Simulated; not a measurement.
# NdSe, r2SCAN +U: a self-consistent calculation at fixed positions

Program: an electronic-structure code (development build), plane waves with its own PAW datasets. The cell is a known structure type with other elements put in, at an estimated volume. It was generated, and needn't be a real material.

## Input

Lengths are in Å, energies in eV and positions fractional. Keys for the starting density, mixing and convergence are left out.

```yaml
crystal:
  lattice:
    - [0.0, 3.11156649, 3.11156649]
    - [3.11156649, 0.0, 3.11156649]
    - [3.11156649, 3.11156649, 0.0]
  atoms:
    - { symbol: Nd, position: [0.0, 0.0, 0.0], spin: 4.0 }
    - { symbol: Se, position: [0.5, 0.5, 0.5] }
kpoints:
  mp_grid: { grid: [5, 5, 5], shift: [0.0, 0.0, 0.0] }
magnetization:
  spin_polarized: true
scf:
  occupations: { method: fermi_dirac, width: 0.0147 }
hamiltonian:
  pseudopotentials: { kind: paw }
  xc: r2scan
  hubbard:
    projectors: all-electron-ortho-atomic
    sites: [{ species: Nd, l: f, u_eff: 4.08 }]
basis:
  ecutwfc: 500
```

## Result

- Free energy: -12827.5992 eV per cell, -6413.7996 eV per atom (its zero depends on the PAW datasets)
- Energy extrapolated to zero smearing: -12827.5992 eV per cell
- Valence electrons: 30
- k-points at the start of the run: 63 (the crystal's symmetry wasn't imposed)
- Spin: collinear
- Total spin moment of the cell: about 4.0 μB

Electrons near each atom are the smooth valence density's integral over a sphere (radii in Å: Nd 1.40, Se 1.40). The spheres may overlap, only waves up to 11 Å⁻¹ are summed, and the values aren't ionic charges. The spin moments are the program's own, from other spheres that don't overlap.

| Atom | Electrons | Spin moment, μB |
|---|---|---|
| Nd 1 | 11.66 | 3.83 |
| Se 2 | 15.16 | -0.05 |

Eigenvalues of the Hubbard occupation matrices (spin up; spin down):

- Nd 1 4f: 0.00 0.00 0.00 0.94 0.97 0.98 0.98; 0.00 0.00 0.00 0.00 0.00 0.00 0.00

Long-wave Fourier components of the smooth valence density, as its integral over the cell times exp(-iG·r), in electrons:

| h k l | d, Å | Re | Im |
|---|---|---|---|
| 0 1 0 | 3.593 | -4.05 | 0.00 |
| 1 0 0 | 3.593 | -4.05 | 0.00 |
| 0 0 1 | 3.593 | -4.05 | 0.00 |
| 1 1 1 | 3.593 | -4.05 | 0.00 |
| 0 1 1 | 3.112 | 18.3 | 0.00 |
| 1 0 1 | 3.112 | 18.3 | 0.00 |
| 1 1 0 | 3.112 | 18.3 | 0.00 |
| 0 1 -1 | 2.200 | 12.7 | 0.00 |
| 1 0 -1 | 2.200 | 12.7 | 0.00 |
| 1 1 2 | 2.200 | 12.7 | 0.00 |
| 1 2 1 | 2.200 | 12.7 | 0.00 |
| 1 -1 0 | 2.200 | 12.7 | 0.00 |
| 2 1 1 | 2.200 | 12.7 | 0.00 |
| 0 1 2 | 1.876 | -4.33 | 0.00 |

This state isn't known to be the ground state. An open f shell has many self-consistent states, and a run often ends in a higher one.
